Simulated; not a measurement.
# S2Au3Cs, PBE: a self-consistent calculation at fixed positions

Program: an electronic-structure code (development build), plane waves with its own PAW datasets. The cell matches entry 1510489 of the Crystallography Open Database, at 0.997 times its volume per atom.

## Input

Lengths are in Å, energies in eV and positions fractional. Keys for the starting density, mixing and convergence are left out.

```yaml
crystal:
  lattice:
    - [6.185451, 0.0, 0.0]
    - [-3.092726, 5.356758, 0.0]
    - [0.0, 0.0, 5.074627]
  atoms:
    - { symbol: S, position: [0.6667, 0.3333, 0.293] }
    - { symbol: S, position: [0.3333, 0.6667, 0.707] }
    - { symbol: Au, position: [0.5, 0.0, 0.0] }
    - { symbol: Au, position: [0.0, 0.5, 0.0] }
    - { symbol: Au, position: [0.5, 0.5, 0.0] }
    - { symbol: Cs, position: [0.0, 0.0, 0.5] }
kpoints:
  mp_grid: { grid: [4, 4, 4], shift: [0.0, 0.0, 0.0] }
magnetization:
  spin_polarized: false
scf:
  occupations: { method: fermi_dirac }
  lower_state_search: "off"
hamiltonian:
  pseudopotentials: { kind: paw }
  xc: pbe
basis:
  ecutwfc: 420
```

## Result

- Free energy: -46925.8153 eV per cell, -7820.9692 eV per atom (its zero depends on the PAW datasets)
- Energy extrapolated to zero smearing: -46925.8153 eV per cell
- Valence electrons: 78
- k-points at the start of the run: 24
- Spin: not polarised

Electrons near each atom are the smooth valence density's integral over a sphere (radii in Å: S 1.32, Au 1.40, Cs 1.40). The spheres may overlap, only waves up to 11 Å⁻¹ are summed, and the values aren't ionic charges.

| Atom | Electrons |
|---|---|
| S 1 | 5.55 |
| S 2 | 5.55 |
| Au 3 | 17.95 |
| Au 4 | 17.95 |
| Au 5 | 17.95 |
| Cs 6 | 6.68 |

Long-wave Fourier components of the smooth valence density, as the integral over the cell of the density times exp(-iG·r), in electrons:

| h k l | d, Å | Re | Im |
|---|---|---|---|
| 1 -1 0 | 5.357 | -14.8 | 0.00 |
| 1 0 0 | 5.357 | -14.7 | 0.00 |
| 0 1 0 | 5.357 | -14.7 | 0.00 |
| 0 0 1 | 5.075 | 39.3 | 0.00 |
| 1 -1 1 | 3.684 | -22.6 | 0.00 |
| 1 -1 -1 | 3.684 | -11.2 | 0.00 |
| 0 1 1 | 3.684 | -22.6 | 0.00 |
| 0 1 -1 | 3.684 | -11.2 | 0.00 |
| 1 0 1 | 3.684 | -11.2 | 0.00 |
| 1 0 -1 | 3.684 | -22.6 | 0.00 |
| 1 -2 0 | 3.093 | -3.47 | 0.00 |
| 2 -1 0 | 3.093 | -3.47 | 0.00 |
| 1 1 0 | 3.093 | -3.47 | 0.00 |
| 2 -2 0 | 2.678 | 31.7 | 0.00 |

This state isn't known to be the ground state.
